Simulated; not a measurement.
# Ru3Zr3Si3, r2SCAN: a self-consistent calculation at fixed positions

Program: an electronic-structure code (development build), plane waves with its own PAW datasets. The cell is a slab in vacuum. It was generated, and needn't be a real material.

## Input

Lengths are in Å, energies in eV and positions fractional. Keys for the starting density, mixing and convergence are left out.

```yaml
crystal:
  lattice:
    - [6.677206, 0.0, 0.0]
    - [-0.015981, 3.676616, 0.0]
    - [0.0, 0.0, 13.036642]
  atoms:
    - { symbol: Ru, position: [0.303021, 0.986378, 0.396211] }
    - { symbol: Ru, position: [0.679835, 0.006014, 0.284209] }
    - { symbol: Ru, position: [0.178227, 0.983138, 0.058562] }
    - { symbol: Zr, position: [0.984274, 0.520956, 0.386927] }
    - { symbol: Zr, position: [0.858678, 0.513973, 0.126311] }
    - { symbol: Zr, position: [0.350592, 0.48597, 0.193442] }
    - { symbol: Si, position: [0.563406, 0.503683, 0.378098] }
    - { symbol: Si, position: [0.057937, 0.001446, 0.237405] }
    - { symbol: Si, position: [0.565318, 0.990681, 0.083341] }
kpoints:
  mp_grid: { grid: [3, 5, 1], shift: [0.0, 0.0, 0.0] }
magnetization:
  spin_polarized: false
scf:
  occupations: { method: methfessel_paxton, width: 0.0109 }
  lower_state_search: "off"
hamiltonian:
  pseudopotentials: { kind: paw }
  xc: r2scan
basis:
  ecutwfc: 500
```

## Result

- Free energy: -32174.5395 eV per cell, -3574.9488 eV per atom (its zero depends on the PAW datasets)
- Energy extrapolated to zero smearing: -32174.5394 eV per cell
- Valence electrons: 96
- k-points at the start of the run: 8
- Spin: not polarised

Electrons near each atom are the smooth valence density's integral over a sphere (radii in Å: Ru 1.40, Zr 1.40, Si 1.40). The spheres may overlap, only waves up to 11 Å⁻¹ are summed, and the values aren't ionic charges.

| Atom | Electrons |
|---|---|
| Ru 1 | 15.07 |
| Ru 2 | 15.35 |
| Ru 3 | 15.09 |
| Zr 4 | 9.96 |
| Zr 5 | 10.01 |
| Zr 6 | 10.07 |
| Si 7 | 3.72 |
| Si 8 | 3.82 |
| Si 9 | 3.38 |

Long-wave Fourier components of the smooth valence density, as its integral over the cell times exp(-iG·r), in electrons:

| h k l | d, Å | Re | Im |
|---|---|---|---|
| 0 0 1 | 13.037 | 3.03 | -64.9 |
| 1 0 0 | 6.677 | 2.97 | -11.5 |
| 0 0 2 | 6.518 | -6.54 | 3.30 |
| 1 0 1 | 5.943 | 4.10 | -0.37 |
| 1 0 -1 | 5.943 | 6.61 | -3.40 |
| 1 0 2 | 4.664 | 9.56 | -20.1 |
| 1 0 -2 | 4.664 | 9.44 | -11.4 |
| 0 0 3 | 4.346 | 9.95 | -23.2 |
| 0 1 0 | 3.677 | 14.1 | 2.82 |
| 1 0 3 | 3.642 | -17.5 | -12.3 |
| 1 0 -3 | 3.642 | 19.0 | 11.5 |
| 0 1 1 | 3.539 | 0.66 | -6.77 |
| 0 1 -1 | 3.539 | -1.61 | 6.78 |
| 2 0 0 | 3.339 | -15.6 | 0.78 |

This state isn't known to be the ground state.
